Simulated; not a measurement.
# Ba2CuBrO2, a composed functional: a self-consistent calculation at fixed positions

Program: an electronic-structure code (development build), plane waves with its own PAW datasets. The cell is strained, with displaced atoms. It was generated, and needn't be a real material.

## Input

Lengths are in Å, energies in eV and positions fractional. Keys for the starting density, mixing and convergence are left out.

```yaml
crystal:
  lattice:
    - [4.368752, -0.060791, 0.040389]
    - [-2.237023, 3.863498, -0.035853]
    - [-2.109413, 1.266684, 9.706563]
  atoms:
    - { symbol: Ba, position: [0.711326, 0.22211, 0.215421], spin: 0.0 }
    - { symbol: Ba, position: [0.293992, 0.781439, 0.748337], spin: 0.0 }
    - { symbol: Cu, position: [0.485786, 0.492289, 0.519449], spin: 1.0 }
    - { symbol: Br, position: [0.005584, 0.994961, 0.00085], spin: 0.0 }
    - { symbol: O, position: [0.469516, 0.597355, 0.320727], spin: 0.0 }
    - { symbol: O, position: [0.549872, 0.41825, 0.697173], spin: 0.0 }
kpoints:
  mp_grid: { grid: [3, 3, 1], shift: [0, 0, 0] }
magnetization:
  spin_polarized: true
scf:
  occupations: { method: gaussian, width: 0.0429 }
hamiltonian:
  pseudopotentials: { kind: paw }
  xc:
    exchange: pbe
    correlation: pbe
    exx: { coeff: 0.382, omega: 0.2 }
basis:
  ecutwfc: 420
```

## Result

The hybrid ran on the mesh above. Its free energy and density were then corrected to a 5×5×2 mesh, by adding the change that a PBE run showed between the two meshes.

- Free energy: -22465.0681 eV per cell, -3744.1780 eV per atom (its zero depends on the PAW datasets)
- Valence electrons: 58
- k-points at the start of the run: 5
- Spin: collinear, with every site's spin moment under 0.01 μB

Electrons near each atom are the smooth valence density's integral over a sphere (radii in Å: Ba 1.40, Cu 1.40, Br 1.40, O 0.95). The spheres may overlap, only waves up to 11 Å⁻¹ are summed, and the values aren't ionic charges.

| Atom | Electrons |
|---|---|
| Ba 1 | 7.34 |
| Ba 2 | 7.38 |
| Cu 3 | 19.15 |
| Br 4 | 6.17 |
| O 5 | 5.63 |
| O 6 | 5.76 |

Long-wave Fourier components of the smooth valence density, as its integral over the cell times exp(-iG·r), in electrons:

| h k l | d, Å | Re | Im |
|---|---|---|---|
| 0 0 1 | 9.730 | -14.5 | 2.64 |
| 0 0 2 | 4.865 | 1.51 | -5.98 |
| 0 1 0 | 3.803 | -18.9 | -0.20 |
| 1 -1 -1 | 3.797 | -21.7 | -3.24 |
| 1 -1 0 | 3.732 | 17.5 | 0.33 |
| 1 0 0 | 3.725 | -24.3 | -0.92 |
| 0 1 1 | 3.699 | 19.1 | -2.90 |
| 1 0 -1 | 3.622 | 16.3 | 4.37 |
| 0 1 -1 | 3.404 | 25.3 | 1.66 |
| 1 -1 -2 | 3.370 | 26.5 | 2.22 |
| 1 0 1 | 3.352 | 27.8 | -0.04 |
| 0 0 3 | 3.244 | -4.28 | 3.00 |
| 1 -1 1 | 3.239 | -9.04 | 0.55 |
| 0 1 2 | 3.192 | -12.1 | 1.98 |

This state isn't known to be the ground state.
